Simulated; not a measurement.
# Mg4Eu2, PBE0: a self-consistent calculation at fixed positions

Program: an electronic-structure code (development build), plane waves with its own PAW datasets. The cell is a known structure type with other elements put in, at an estimated volume. It was generated, and needn't be a real material.

## Input

Lengths are in Å, energies in eV and positions fractional. Keys for the starting density, mixing and convergence are left out.

```yaml
crystal:
  lattice:
    - [0.0, 4.091412, 4.091412]
    - [4.091412, 0.0, 4.091412]
    - [4.091412, 4.091412, 0.0]
  atoms:
    - { symbol: Mg, position: [0.625, 0.625, 0.625] }
    - { symbol: Mg, position: [0.125, 0.625, 0.625] }
    - { symbol: Mg, position: [0.625, 0.625, 0.125] }
    - { symbol: Mg, position: [0.625, 0.125, 0.625] }
    - { symbol: Eu, position: [0.0, 0.0, 0.0] }
    - { symbol: Eu, position: [0.25, 0.25, 0.25] }
kpoints:
  mp_grid: { grid: [2, 2, 2], shift: [0, 0, 0] }
magnetization:
  spin_polarized: false
scf:
  occupations: { method: fermi_dirac }
hamiltonian:
  pseudopotentials: { kind: paw }
  xc: pbe0
basis:
  ecutwfc: 420
```

## Result

The hybrid ran on the mesh above. Its free energy and density were then corrected to a 4×4×4 mesh, by adding the change that a PBE run showed between the two meshes.

- Free energy: -25214.9116 eV per cell, -4202.4853 eV per atom (its zero depends on the PAW datasets)
- Valence electrons: 74
- Spin: not polarised

Electrons near each atom are the smooth valence density's integral over a sphere (radii in Å: Mg 1.40, Eu 1.40). The spheres may overlap, only waves up to 11 Å⁻¹ are summed, and the values aren't ionic charges.

| Atom | Electrons |
|---|---|
| Mg 1 | 9.12 |
| Mg 2 | 9.12 |
| Mg 3 | 9.12 |
| Mg 4 | 9.12 |
| Eu 5 | 14.63 |
| Eu 6 | 14.63 |

Long-wave Fourier components of the smooth valence density, as its integral over the cell times exp(-iG·r), in electrons:

| h k l | d, Å | Re | Im |
|---|---|---|---|
| 0 0 1 | 4.724 | 0.93 | -0.93 |
| 0 1 0 | 4.724 | 0.93 | -0.93 |
| 1 0 0 | 4.724 | 0.93 | -0.93 |
| 1 1 1 | 4.724 | 0.93 | 0.93 |
| 0 1 -1 | 2.893 | 18.2 | 0.00 |
| 1 0 -1 | 2.893 | 18.2 | 0.00 |
| 1 1 2 | 2.893 | 18.2 | 0.00 |
| 1 2 1 | 2.893 | 18.2 | 0.00 |
| 1 -1 0 | 2.893 | 18.2 | 0.00 |
| 2 1 1 | 2.893 | 18.2 | 0.00 |
| 0 1 2 | 2.467 | 17.0 | 16.9 |
| 0 2 1 | 2.467 | 16.9 | 16.9 |
| 1 0 2 | 2.467 | 16.9 | 16.9 |
| 1 1 -1 | 2.467 | 17.0 | -16.9 |

A later search on this cell and these settings reached a lower state, so the state above isn't the ground state.
